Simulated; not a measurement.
# Mo2Si4, r2SCAN +U with spin-orbit coupling: a self-consistent calculation at fixed positions

Program: an electronic-structure code (development build), plane waves with its own PAW datasets. The cell is a known structure type with other elements put in, at an estimated volume. It was generated, and needn't be a real material.

## Input

Lengths are in Å, energies in eV and positions fractional. Keys for the starting density, mixing and convergence are left out.

```yaml
crystal:
  lattice:
    - [3.226799, 3.226799, 0.0]
    - [-3.226799, 3.226799, 0.0]
    - [1.613399, 1.613399, -3.958153]
  atoms:
    - { symbol: Mo, position: [0.0, 0.0, 0.0], spin: 2, spin_axis: [0.70711, 0.70711, 0.0] }
    - { symbol: Mo, position: [0.5, 0.5, 0.0], spin: 2, spin_axis: [0.70711, 0.70711, 0.0] }
    - { symbol: Si, position: [0.333, 0.0, 0.334] }
    - { symbol: Si, position: [0.833, 0.5, 0.334] }
    - { symbol: Si, position: [0.167, 0.5, 0.666] }
    - { symbol: Si, position: [0.667, 0.0, 0.666] }
kpoints:
  mp_grid: { grid: [5, 4, 5], shift: [0.0, 0.0, 0.0] }
magnetization:
  noncollinear: true
  spin_orbit: true
scf:
  occupations: { method: gaussian, width: 0.133 }
hamiltonian:
  pseudopotentials: { kind: paw_fr }
  xc: r2scan
  hubbard:
    projectors: all-electron-ortho-atomic
    sites: [{ species: Mo, l: d, u: 4.25, j: 0.69 }]
basis:
  ecutwfc: 500
```

## Result

- Free energy: -12473.4883 eV per cell, -2078.9147 eV per atom (its zero depends on the PAW datasets)
- Energy extrapolated to zero smearing: -12473.4866 eV per cell
- Valence electrons: 44
- k-points at the start of the run: 27
- Spin: spinor wavefunctions
- Total spin moment of the cell: about (0.0, 0.0, 0.0) μB

Electrons near each atom are the smooth valence density's integral over a sphere (radii in Å: Mo 1.40, Si 1.40). The spheres may overlap, only waves up to 11 Å⁻¹ are summed, and the values aren't ionic charges. The spin moments are the program's own, under a smooth weight round each atom that overlaps its neighbours', so an atom can show some of a neighbour's spin and they needn't add up to the total.

| Atom | Electrons | Spin moment (x, y, z), μB |
|---|---|---|
| Mo 1 | 12.99 | 0.02, 0.02, 0.00 |
| Mo 2 | 12.99 | 0.02, 0.02, 0.00 |
| Si 3 | 3.70 | 0.00, 0.00, 0.00 |
| Si 4 | 3.70 | 0.00, 0.00, 0.00 |
| Si 5 | 3.70 | 0.00, 0.00, 0.00 |
| Si 6 | 3.70 | 0.00, 0.00, 0.00 |

Eigenvalues of the Hubbard occupation matrices (spin and orbital together):

- Mo 1 4d: 0.44 0.44 0.49 0.49 0.63 0.64 0.65 0.65 0.65 0.67
- Mo 2 4d: 0.44 0.44 0.49 0.49 0.63 0.64 0.65 0.65 0.65 0.67

Long-wave Fourier components of the smooth valence density, as its integral over the cell times exp(-iG·r), in electrons:

| h k l | d, Å | Re | Im |
|---|---|---|---|
| 0 0 1 | 3.958 | 15.8 | 0.00 |
| 1 1 0 | 2.988 | 13.4 | 0.00 |
| 1 1 1 | 2.988 | 13.4 | 0.00 |
| 1 -1 0 | 2.988 | 13.4 | 0.00 |
| 1 -1 1 | 2.988 | 13.4 | 0.00 |
| 0 2 0 | 2.282 | 11.9 | 0.00 |
| 2 0 1 | 2.282 | 12.0 | 0.00 |
| 1 1 2 | 2.043 | 8.96 | 0.00 |
| 1 -1 2 | 2.043 | 8.96 | 0.00 |
| 1 -1 -1 | 2.043 | 8.96 | 0.00 |
| 1 1 -1 | 2.043 | 8.96 | 0.00 |
| 0 0 2 | 1.979 | 8.17 | 0.00 |
| 0 2 1 | 1.977 | 8.44 | 0.00 |
| 0 2 -1 | 1.977 | 8.44 | 0.00 |

This state isn't known to be the ground state.
